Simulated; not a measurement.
# Ba2O4, PBE: a self-consistent calculation at fixed positions

Program: an electronic-structure code (development build), plane waves with its own PAW datasets. The cell is strained, with displaced atoms. It was generated, and needn't be a real material.

## Input

Lengths are in Å, energies in eV and positions fractional. Keys for the starting density, mixing and convergence are left out.

```yaml
crystal:
  lattice:
    - [-1.80866, 1.819172, 3.265783]
    - [3.647103, 0.010699, 0.010703]
    - [1.830058, 5.463222, -3.256983]
  atoms:
    - { symbol: Ba, position: [0.012176, 0.004294, 0.002695] }
    - { symbol: Ba, position: [0.498983, 0.00074, 0.498805] }
    - { symbol: O, position: [0.087257, 0.409702, 0.308269] }
    - { symbol: O, position: [0.6024, 0.393398, 0.803074] }
    - { symbol: O, position: [0.427151, 0.621589, 0.182826] }
    - { symbol: O, position: [0.912621, 0.612595, 0.693479] }
kpoints:
  mp_grid: { grid: [5, 6, 3], shift: [0.0, 0.5, 0.0] }
magnetization:
  spin_polarized: false
scf:
  occupations: { method: fermi_dirac }
  lower_state_search: "off"
hamiltonian:
  pseudopotentials: { kind: paw }
  xc: pbe
basis:
  ecutwfc: 420
```

## Result

- Free energy: -14169.4133 eV per cell, -2361.5689 eV per atom (its zero depends on the PAW datasets)
- Energy extrapolated to zero smearing: -14169.4133 eV per cell
- Valence electrons: 44
- k-points at the start of the run: 45
- Spin: not polarised

Electrons near each atom are the smooth valence density's integral over a sphere (radii in Å: Ba 1.40, O 0.95). The spheres may overlap, only waves up to 11 Å⁻¹ are summed, and the values aren't ionic charges.

| Atom | Electrons |
|---|---|
| Ba 1 | 7.51 |
| Ba 2 | 7.50 |
| O 3 | 5.67 |
| O 4 | 5.86 |
| O 5 | 5.67 |
| O 6 | 5.86 |

Long-wave Fourier components of the smooth valence density, as the integral over the cell of the density times exp(-iG·r), in electrons:

| h k l | d, Å | Re | Im |
|---|---|---|---|
| 0 0 1 | 6.356 | 0.18 | 0.03 |
| 1 0 0 | 3.744 | 0.03 | 0.35 |
| 1 0 -1 | 3.269 | 10.9 | -0.43 |
| 0 1 0 | 3.193 | -6.44 | 0.71 |
| 1 0 1 | 3.184 | -6.78 | 0.08 |
| 0 0 2 | 3.178 | -5.73 | -0.58 |
| 1 -1 -1 | 3.177 | -6.02 | 0.02 |
| 0 1 1 | 3.176 | 0.55 | -0.01 |
| 1 -1 0 | 3.154 | -0.70 | -0.60 |
| 0 1 -1 | 2.612 | -0.36 | 0.19 |
| 1 -1 -2 | 2.607 | 0.21 | 1.47 |
| 0 1 2 | 2.584 | 20.6 | -0.43 |
| 1 -1 1 | 2.569 | 20.5 | 0.38 |
| 1 0 -2 | 2.459 | -0.17 | -1.43 |

This state isn't known to be the ground state.
